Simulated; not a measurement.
# F6KVCs2, a composed functional +U: a self-consistent calculation at fixed positions

Program: an electronic-structure code (development build), plane waves with its own PAW datasets. The cell is strained, with displaced atoms. It was generated, and needn't be a real material.

## Input

Lengths are in Å, energies in eV and positions fractional. Keys for the starting density, mixing and convergence are left out.

```yaml
crystal:
  lattice:
    - [-0.028837, 4.460838, 4.471555]
    - [4.452846, -0.025525, 4.468243]
    - [4.39309, 4.397769, 0.034231]
  atoms:
    - { symbol: F, position: [0.782413, 0.211295, 0.191222] }
    - { symbol: F, position: [0.227868, 0.777631, 0.208509] }
    - { symbol: F, position: [0.223906, 0.768577, 0.777487] }
    - { symbol: F, position: [0.773114, 0.228449, 0.776878] }
    - { symbol: F, position: [0.206611, 0.202146, 0.793442] }
    - { symbol: F, position: [0.753501, 0.788673, 0.237778] }
    - { symbol: K, position: [0.51309, 0.487553, 0.516076] }
    - { symbol: V, position: [0.998777, 0.011937, 0.997229] }
    - { symbol: Cs, position: [0.231694, 0.268191, 0.25068] }
    - { symbol: Cs, position: [0.754923, 0.757078, 0.757987] }
kpoints:
  mp_grid: { grid: [4, 4, 4], shift: [0.5, 0.5, 0.0] }
magnetization:
  spin_polarized: false
scf:
  occupations: { method: fermi_dirac }
  lower_state_search: "off"
hamiltonian:
  pseudopotentials: { kind: paw }
  xc: { exchange: { rpbe: 0.73, slater: 0.27 }, correlation: lyp }
  hubbard:
    projectors: all-electron-ortho-atomic
    sites: [{ species: V, l: d, u_eff: 1.9 }]
basis:
  ecutwfc: 420
```

## Result

- Free energy: -20479.5071 eV per cell, -2047.9507 eV per atom (its zero depends on the PAW datasets)
- Energy extrapolated to zero smearing: -20479.4451 eV per cell
- Valence electrons: 82
- k-points at the start of the run: 32
- Spin: not polarised

Electrons near each atom are the smooth valence density's integral over a sphere (radii in Å: F 0.96, K 1.40, V 1.40, Cs 1.40). The spheres may overlap, only waves up to 11 Å⁻¹ are summed, and the values aren't ionic charges.

| Atom | Electrons |
|---|---|
| F 1 | 6.78 |
| F 2 | 6.71 |
| F 3 | 6.71 |
| F 4 | 6.73 |
| F 5 | 6.77 |
| F 6 | 6.70 |
| K 7 | 7.96 |
| V 8 | 13.45 |
| Cs 9 | 6.70 |
| Cs 10 | 6.70 |

Eigenvalues of the Hubbard occupation matrices (for one spin):

- V 8 3d: 0.14 0.15 0.20 0.22 0.92

Long-wave Fourier components of the smooth valence density, as its integral over the cell times exp(-iG·r), in electrons:

| h k l | d, Å | Re | Im |
|---|---|---|---|
| 1 0 0 | 5.168 | 10.6 | 0.88 |
| 0 1 0 | 5.163 | 11.0 | -0.96 |
| 1 1 1 | 5.123 | 12.1 | 1.12 |
| 0 0 1 | 5.071 | 12.4 | 1.13 |
| 1 1 0 | 4.453 | 20.2 | -1.83 |
| 1 0 1 | 4.441 | 19.5 | -0.28 |
| 0 1 1 | 4.437 | 20.4 | -2.00 |
| 1 -1 0 | 3.171 | 10.1 | 2.46 |
| 2 1 1 | 3.158 | 10.4 | -2.22 |
| 1 2 1 | 3.154 | 11.7 | -4.98 |
| 1 0 -1 | 3.132 | 11.1 | -1.27 |
| 0 1 -1 | 3.131 | 10.7 | -1.17 |
| 1 1 2 | 3.108 | 11.4 | -5.41 |
| 2 0 1 | 2.698 | -0.37 | 1.44 |

This state isn't known to be the ground state.
